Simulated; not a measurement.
# Ho4C2S2, r2SCAN: a self-consistent calculation at fixed positions

Program: an electronic-structure code (development build), plane waves with its own PAW datasets. The cell is a known structure type with other elements put in, then strained and with its atoms displaced. It was generated, and needn't be a real material.

## Input

Lengths are in Å, energies in eV and positions fractional. Keys for the starting density, mixing and convergence are left out.

```yaml
crystal:
  lattice:
    - [1.931019, 3.06602, -0.035561]
    - [-1.961712, 3.083741, -0.082304]
    - [0.166685, -0.242661, 13.194721]
  atoms:
    - { symbol: Ho, position: [0.302846, 0.372572, 0.092948] }
    - { symbol: Ho, position: [0.682144, 0.626744, 0.59664] }
    - { symbol: Ho, position: [0.339618, 0.331343, 0.409218] }
    - { symbol: Ho, position: [0.683957, 0.652975, 0.910393] }
    - { symbol: C, position: [0.012416, 0.982478, 0.997089] }
    - { symbol: C, position: [0.031556, 0.996046, 0.499999] }
    - { symbol: S, position: [0.663328, 0.670475, 0.248504] }
    - { symbol: S, position: [0.354564, 0.299476, 0.741333] }
kpoints:
  mp_grid: { grid: [6, 5, 2], shift: [0.5, 0.0, 0.0] }
magnetization:
  spin_polarized: false
scf:
  occupations: { method: fermi_dirac, width: 0.0141 }
  lower_state_search: standard
hamiltonian:
  pseudopotentials: { kind: paw }
  xc: r2scan
basis:
  ecutwfc: 500
```

## Result

- Free energy: -47634.5211 eV per cell, -5954.3151 eV per atom (its zero depends on the PAW datasets)
- Energy extrapolated to zero smearing: -47634.4931 eV per cell
- Valence electrons: 104
- k-points at the start of the run: 30
- Spin: not polarised

Electrons near each atom are the smooth valence density's integral over a sphere (radii in Å: Ho 1.40, C 1.06, S 1.32). The spheres may overlap, only waves up to 11 Å⁻¹ are summed, and the values aren't ionic charges.

| Atom | Electrons |
|---|---|
| Ho 1 | 18.96 |
| Ho 2 | 18.95 |
| Ho 3 | 18.95 |
| Ho 4 | 18.98 |
| C 5 | 3.75 |
| C 6 | 3.71 |
| S 7 | 5.32 |
| S 8 | 5.33 |

Long-wave Fourier components of the smooth valence density, as its integral over the cell times exp(-iG·r), in electrons:

| h k l | d, Å | Re | Im |
|---|---|---|---|
| 0 0 1 | 13.185 | 0.08 | 0.33 |
| 0 0 2 | 6.592 | 26.9 | -1.38 |
| 0 0 3 | 4.395 | 2.08 | 0.05 |
| 0 1 0 | 3.301 | -32.2 | -0.64 |
| 0 0 4 | 3.296 | -27.3 | 3.34 |
| 1 0 0 | 3.275 | -22.0 | -0.10 |
| 0 1 -1 | 3.234 | 17.6 | 4.11 |
| 1 0 1 | 3.179 | -20.4 | -0.23 |
| 1 0 -1 | 3.178 | 25.7 | -0.27 |
| 0 1 1 | 3.172 | -19.7 | 3.59 |
| 1 1 0 | 3.073 | -22.7 | -0.70 |
| 1 1 -1 | 3.018 | -23.5 | 0.89 |
| 0 1 -2 | 3.001 | -6.59 | -4.78 |
| 1 1 1 | 2.969 | 20.4 | 1.23 |

This state isn't known to be the ground state.
